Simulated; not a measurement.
# SmP, HSE06: a self-consistent calculation at fixed positions

Program: an electronic-structure code (development build), plane waves with its own PAW datasets. The cell is a known structure type with other elements put in, at an estimated volume. It was generated, and needn't be a real material.

## Input

Lengths are in Å, energies in eV and positions fractional. Keys for the starting density, mixing and convergence are left out.

```yaml
crystal:
  lattice:
    - [0.0, 2.835875, 2.835875]
    - [2.835875, 0.0, 2.835875]
    - [2.835875, 2.835875, 0.0]
  atoms:
    - { symbol: Sm, position: [0.0, 0.0, 0.0] }
    - { symbol: P, position: [0.5, 0.5, 0.5] }
kpoints:
  mp_grid: { grid: [3, 3, 3], shift: [0, 0, 0] }
magnetization:
  spin_polarized: false
scf:
  occupations: { method: gaussian, width: 0.0782 }
hamiltonian:
  pseudopotentials: { kind: paw }
  xc: hse06
basis:
  ecutwfc: 420
```

## Result

The hybrid ran on the mesh above. Its free energy and density were then corrected to a 6×6×6 mesh, by adding the change that a PBE run showed between the two meshes.

- Free energy: -8999.4952 eV per cell, -4499.7476 eV per atom (its zero depends on the PAW datasets)
- Valence electrons: 21
- Spin: not polarised

Electrons near each atom are the smooth valence density's integral over a sphere (radii in Å: Sm 1.40, P 1.39). The spheres may overlap, only waves up to 11 Å⁻¹ are summed, and the values aren't ionic charges.

| Atom | Electrons |
|---|---|
| Sm 1 | 13.74 |
| P 2 | 4.67 |

Long-wave Fourier components of the smooth valence density, as its integral over the cell times exp(-iG·r), in electrons:

| h k l | d, Å | Re | Im |
|---|---|---|---|
| 0 0 1 | 3.275 | 7.16 | 0.00 |
| 0 1 0 | 3.275 | 7.15 | 0.00 |
| 1 0 0 | 3.275 | 7.18 | 0.00 |
| 1 1 1 | 3.275 | 7.18 | 0.00 |
| 0 1 1 | 2.836 | 9.77 | 0.00 |
| 1 0 1 | 2.836 | 9.83 | 0.00 |
| 1 1 0 | 2.836 | 9.83 | 0.00 |
| 0 1 -1 | 2.005 | 5.45 | 0.00 |
| 1 0 -1 | 2.005 | 5.41 | 0.00 |
| 1 1 2 | 2.005 | 5.40 | 0.00 |
| 1 2 1 | 2.005 | 5.40 | 0.00 |
| 1 -1 0 | 2.005 | 5.41 | 0.00 |
| 2 1 1 | 2.005 | 5.40 | 0.00 |
| 0 1 2 | 1.710 | 3.80 | 0.00 |

A later search on this cell and these settings reached a lower state, so the state above isn't the ground state.
